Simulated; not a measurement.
# Os2Pd4, a composed functional: a self-consistent calculation at fixed positions

Program: an electronic-structure code (development build), plane waves with its own PAW datasets. The cell is a known structure type with other elements put in, at an estimated volume. It was generated, and needn't be a real material.

## Input

Lengths are in Å, energies in eV and positions fractional. Keys for the starting density, mixing and convergence are left out.

```yaml
crystal:
  lattice:
    - [5.130312, 0.0, 0.0]
    - [0.0, 5.130312, 0.0]
    - [0.0, 0.0, 3.629625]
  atoms:
    - { symbol: Os, position: [0.0, 0.0, 0.0] }
    - { symbol: Os, position: [0.5, 0.5, 0.5] }
    - { symbol: Pd, position: [0.3081, 0.3081, 0.0] }
    - { symbol: Pd, position: [0.1919, 0.8081, 0.5] }
    - { symbol: Pd, position: [0.6919, 0.6919, 0.0] }
    - { symbol: Pd, position: [0.8081, 0.1919, 0.5] }
kpoints:
  mp_grid: { grid: [4, 4, 5], shift: [0.0, 0.0, 0.5] }
magnetization:
  spin_polarized: false
scf:
  occupations: { method: gaussian, width: 0.0724 }
  lower_state_search: "off"
hamiltonian:
  pseudopotentials: { kind: paw }
  xc: { exchange: { rpbe: 0.43, b88: 0.57 }, correlation: pbe }
basis:
  ecutwfc: 420
```

## Result

- Free energy: -50756.6017 eV per cell, -8459.4336 eV per atom (its zero depends on the PAW datasets)
- Energy extrapolated to zero smearing: -50756.5928 eV per cell
- Valence electrons: 104
- k-points at the start of the run: 18
- Spin: not polarised

Electrons near each atom are the smooth valence density's integral over a sphere (radii in Å: Os 1.40, Pd 1.40). The spheres may overlap, only waves up to 11 Å⁻¹ are summed, and the values aren't ionic charges.

| Atom | Electrons |
|---|---|
| Os 1 | 15.99 |
| Os 2 | 15.99 |
| Pd 3 | 18.01 |
| Pd 4 | 18.01 |
| Pd 5 | 18.01 |
| Pd 6 | 18.01 |

Long-wave Fourier components of the smooth valence density, as its integral over the cell times exp(-iG·r), in electrons:

| h k l | d, Å | Re | Im |
|---|---|---|---|
| 1 1 0 | 3.628 | 28.0 | 0.00 |
| 1 -1 0 | 3.628 | 28.0 | 0.00 |
| 0 1 1 | 2.963 | 1.45 | 0.00 |
| 0 1 -1 | 2.963 | 1.45 | 0.00 |
| 1 0 1 | 2.963 | 1.45 | 0.00 |
| 1 0 -1 | 2.963 | 1.45 | 0.00 |
| 1 1 1 | 2.566 | -35.1 | 0.00 |
| 1 1 -1 | 2.566 | -35.1 | 0.00 |
| 1 -1 1 | 2.566 | 35.1 | 0.00 |
| 1 -1 -1 | 2.566 | 35.1 | 0.00 |
| 0 2 0 | 2.565 | -14.7 | 0.00 |
| 2 0 0 | 2.565 | -14.7 | 0.00 |
| 1 2 0 | 2.294 | 22.2 | 0.00 |
| 1 -2 0 | 2.294 | -22.2 | 0.00 |

This state isn't known to be the ground state.
